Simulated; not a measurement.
# Dy2Sb4Ag2, r2SCAN +U: a self-consistent calculation at fixed positions

Program: an electronic-structure code (development build), plane waves with its own PAW datasets. The cell is strained, with displaced atoms. It was generated, and needn't be a real material.

## Input

Lengths are in Å, energies in eV and positions fractional. Keys for the starting density, mixing and convergence are left out.

```yaml
crystal:
  lattice:
    - [4.174254, -0.049247, -0.016627]
    - [-0.049247, 4.102809, -0.044565]
    - [-0.040751, -0.109223, 10.465511]
  atoms:
    - { symbol: Dy, position: [0.257447, 0.243933, 0.271582], spin: 5.0 }
    - { symbol: Dy, position: [0.733421, 0.741122, 0.728762], spin: -5.0 }
    - { symbol: Sb, position: [0.247087, 0.254818, 0.807112], spin: 0.0 }
    - { symbol: Sb, position: [0.731262, 0.738741, 0.186031], spin: 0.0 }
    - { symbol: Ag, position: [0.728148, 0.286288, 0.995942], spin: 0.0 }
    - { symbol: Ag, position: [0.266457, 0.766791, 0.010044], spin: 0.0 }
    - { symbol: Sb, position: [0.72531, 0.275028, 0.491655], spin: 0.0 }
    - { symbol: Sb, position: [0.260797, 0.7306, 0.501936], spin: 0.0 }
kpoints:
  mp_grid: { grid: [4, 5, 2], shift: [0.0, 0.0, 0.5] }
magnetization:
  spin_polarized: true
scf:
  occupations: { method: fermi_dirac }
hamiltonian:
  pseudopotentials: { kind: paw }
  xc: r2scan
  hubbard:
    projectors: all-electron-ortho-atomic
    sites: [{ species: Dy, l: f, u_eff: 3.29 }]
basis:
  ecutwfc: 500
```

## Result

- Free energy: -62444.8650 eV per cell, -7805.6081 eV per atom (its zero depends on the PAW datasets)
- Energy extrapolated to zero smearing: -62444.8430 eV per cell
- Valence electrons: 138
- k-points at the start of the run: 20
- Spin: collinear
- Total spin moment of the cell: about 0.0 μB

Electrons near each atom are the smooth valence density's integral over a sphere (radii in Å: Dy 1.40, Sb 1.40, Ag 1.40). The spheres may overlap, only waves up to 11 Å⁻¹ are summed, and the values aren't ionic charges. The spin moments are the program's own, from other spheres that don't overlap.

| Atom | Electrons | Spin moment, μB |
|---|---|---|
| Dy 1 | 17.81 | 5.04 |
| Dy 2 | 17.79 | -5.04 |
| Sb 3 | 13.33 | 0.02 |
| Sb 4 | 13.37 | -0.02 |
| Ag 5 | 18.18 | 0.00 |
| Ag 6 | 18.17 | 0.00 |
| Sb 7 | 13.31 | 0.00 |
| Sb 8 | 13.31 | 0.00 |

Long-wave Fourier components of the smooth valence density, as its integral over the cell times exp(-iG·r), in electrons:

| h k l | d, Å | Re | Im |
|---|---|---|---|
| 0 0 1 | 10.463 | 13.6 | -1.03 |
| 0 0 2 | 5.232 | 7.23 | -0.94 |
| 1 0 0 | 4.173 | -9.55 | -0.33 |
| 0 1 0 | 4.101 | -6.27 | 0.31 |
| 1 0 -1 | 3.887 | 8.36 | -0.12 |
| 1 0 1 | 3.865 | -10.9 | 1.16 |
| 0 1 -1 | 3.846 | 9.24 | 1.75 |
| 0 1 1 | 3.791 | -7.60 | -0.42 |
| 0 0 3 | 3.488 | 0.60 | -3.98 |
| 1 0 -2 | 3.276 | -19.4 | -0.52 |
| 0 1 -2 | 3.262 | -27.1 | 0.69 |
| 1 0 2 | 3.249 | 13.8 | 1.60 |
| 0 1 2 | 3.195 | 20.1 | 0.99 |
| 1 -1 0 | 2.961 | 0.90 | -5.18 |

This state isn't known to be the ground state. An open f shell has many self-consistent states, and a run often ends in a higher one.
